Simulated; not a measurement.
# SeNd, a composed functional: a self-consistent calculation at fixed positions

Program: an electronic-structure code (development build), plane waves with its own PAW datasets. The cell is a known structure type with other elements put in, at an estimated volume. It was generated, and needn't be a real material.

## Input

Lengths are in Å, energies in eV and positions fractional. Keys for the starting density, mixing and convergence are left out.

```yaml
crystal:
  lattice:
    - [3.94853, 0.0, 0.0]
    - [0.0, 3.94853, 0.0]
    - [0.0, 0.0, 3.94853]
  atoms:
    - { symbol: Se, position: [0.5, 0.5, 0.5] }
    - { symbol: Nd, position: [0.0, 0.0, 0.0] }
kpoints:
  mp_grid: { grid: [3, 3, 3], shift: [0, 0, 0] }
magnetization:
  spin_polarized: false
scf:
  occupations: { method: gaussian, width: 0.227 }
hamiltonian:
  pseudopotentials: { kind: paw }
  xc:
    exchange: pbe
    correlation: pbe
    exx: { coeff: 0.147, omega: 0.114 }
basis:
  ecutwfc: 420
```

## Result

The hybrid ran on the mesh above. Its free energy and density were then corrected to a 5×5×5 mesh, by adding the change that a PBE run showed between the two meshes.

- Free energy: -12802.5082 eV per cell, -6401.2541 eV per atom (its zero depends on the PAW datasets)
- Valence electrons: 30
- Spin: not polarised

Electrons near each atom are the smooth valence density's integral over a sphere (radii in Å: Se 1.40, Nd 1.40). The spheres may overlap, only waves up to 11 Å⁻¹ are summed, and the values aren't ionic charges.

| Atom | Electrons |
|---|---|
| Se 1 | 14.96 |
| Nd 2 | 11.45 |

Long-wave Fourier components of the smooth valence density, as the integral over the cell of the density times exp(-iG·r), in electrons:

| h k l | d, Å | Re | Im |
|---|---|---|---|
| 0 0 1 | 3.949 | -4.07 | 0.00 |
| 0 1 0 | 3.949 | -4.04 | 0.00 |
| 1 0 0 | 3.949 | -4.08 | 0.00 |
| 0 1 1 | 2.792 | 16.4 | 0.00 |
| 0 1 -1 | 2.792 | 16.4 | 0.00 |
| 1 0 1 | 2.792 | 16.4 | 0.00 |
| 1 0 -1 | 2.792 | 16.4 | 0.00 |
| 1 1 0 | 2.792 | 16.4 | 0.00 |
| 1 -1 0 | 2.792 | 16.4 | 0.00 |
| 1 1 1 | 2.280 | -4.31 | 0.00 |
| 1 1 -1 | 2.280 | -4.31 | 0.00 |
| 1 -1 1 | 2.280 | -4.31 | 0.00 |
| 1 -1 -1 | 2.280 | -4.31 | 0.00 |
| 0 0 2 | 1.974 | 10.9 | 0.00 |

A later search on this cell and these settings reached a lower state, so the state above isn't the ground state. Spin polarisation was switched off, and a magnetic state may lie much lower.
